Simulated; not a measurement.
# Pb2Gd2Cs2Se6, PBE: a self-consistent calculation at fixed positions

Program: an electronic-structure code (development build), plane waves with its own PAW datasets. The cell is a known structure type with other elements put in, at an estimated volume. It was generated, and needn't be a real material.

## Input

Lengths are in Å, energies in eV and positions fractional. Keys for the starting density, mixing and convergence are left out.

```yaml
crystal:
  lattice:
    - [4.296903, 0.0, 0.0]
    - [2.148451, -7.974314, 0.0]
    - [0.0, 0.0, -11.164039]
  atoms:
    - { symbol: Pb, position: [0.45395, 0.0921, 0.75] }
    - { symbol: Pb, position: [0.54605, 0.9079, 0.25] }
    - { symbol: Gd, position: [0.0, 0.0, 0.0] }
    - { symbol: Gd, position: [0.0, 0.0, 0.5] }
    - { symbol: Cs, position: [0.74346, 0.51308, 0.75] }
    - { symbol: Cs, position: [0.25654, 0.48692, 0.25] }
    - { symbol: Se, position: [0.37717, 0.24566, 0.95604] }
    - { symbol: Se, position: [0.62283, 0.75434, 0.45604] }
    - { symbol: Se, position: [0.62283, 0.75434, 0.04396] }
    - { symbol: Se, position: [0.37717, 0.24566, 0.54396] }
    - { symbol: Se, position: [0.06076, 0.87848, 0.75] }
    - { symbol: Se, position: [0.93924, 0.12152, 0.25] }
kpoints:
  mp_grid: { grid: [4, 3, 2], shift: [0.5, 0.5, 0.0] }
magnetization:
  spin_polarized: false
scf:
  occupations: { method: fermi_dirac }
  lower_state_search: "off"
hamiltonian:
  pseudopotentials: { kind: paw }
  xc: pbe
basis:
  ecutwfc: 420
```

## Result

- Free energy: -86631.4979 eV per cell, -7219.2915 eV per atom (its zero depends on the PAW datasets)
- Energy extrapolated to zero smearing: -86630.5591 eV per cell
- Valence electrons: 178
- k-points at the start of the run: 12
- Spin: not polarised

Electrons near each atom are the smooth valence density's integral over a sphere (radii in Å: Pb 1.40, Gd 1.40, Cs 1.40, Se 1.40). The spheres may overlap, only waves up to 11 Å⁻¹ are summed, and the values aren't ionic charges.

| Atom | Electrons |
|---|---|
| Pb 1 | 12.19 |
| Pb 2 | 12.19 |
| Gd 3 | 15.82 |
| Gd 4 | 15.82 |
| Cs 5 | 6.71 |
| Cs 6 | 6.71 |
| Se 7 | 15.08 |
| Se 8 | 15.08 |
| Se 9 | 15.08 |
| Se 10 | 15.08 |
| Se 11 | 15.10 |
| Se 12 | 15.10 |

Long-wave Fourier components of the smooth valence density, as its integral over the cell times exp(-iG·r), in electrons:

| h k l | d, Å | Re | Im |
|---|---|---|---|
| 0 1 0 | 7.974 | 62.2 | 0.00 |
| 0 1 1 | 6.489 | 7.62 | 0.00 |
| 0 1 -1 | 6.489 | -7.62 | 0.00 |
| 0 0 2 | 5.582 | 14.9 | 0.00 |
| 0 1 2 | 4.573 | 2.78 | 0.00 |
| 0 1 -2 | 4.573 | 2.78 | 0.00 |
| 1 0 0 | 4.149 | -6.04 | 0.00 |
| 1 1 0 | 4.149 | -6.04 | 0.00 |
| 0 2 0 | 3.987 | -7.33 | 0.00 |
| 1 0 1 | 3.889 | 15.3 | 0.00 |
| 1 0 -1 | 3.889 | -15.3 | 0.00 |
| 1 1 1 | 3.889 | -15.3 | 0.00 |
| 1 1 -1 | 3.889 | 15.3 | 0.00 |
| 0 2 1 | 3.755 | -6.05 | 0.00 |

This state isn't known to be the ground state.
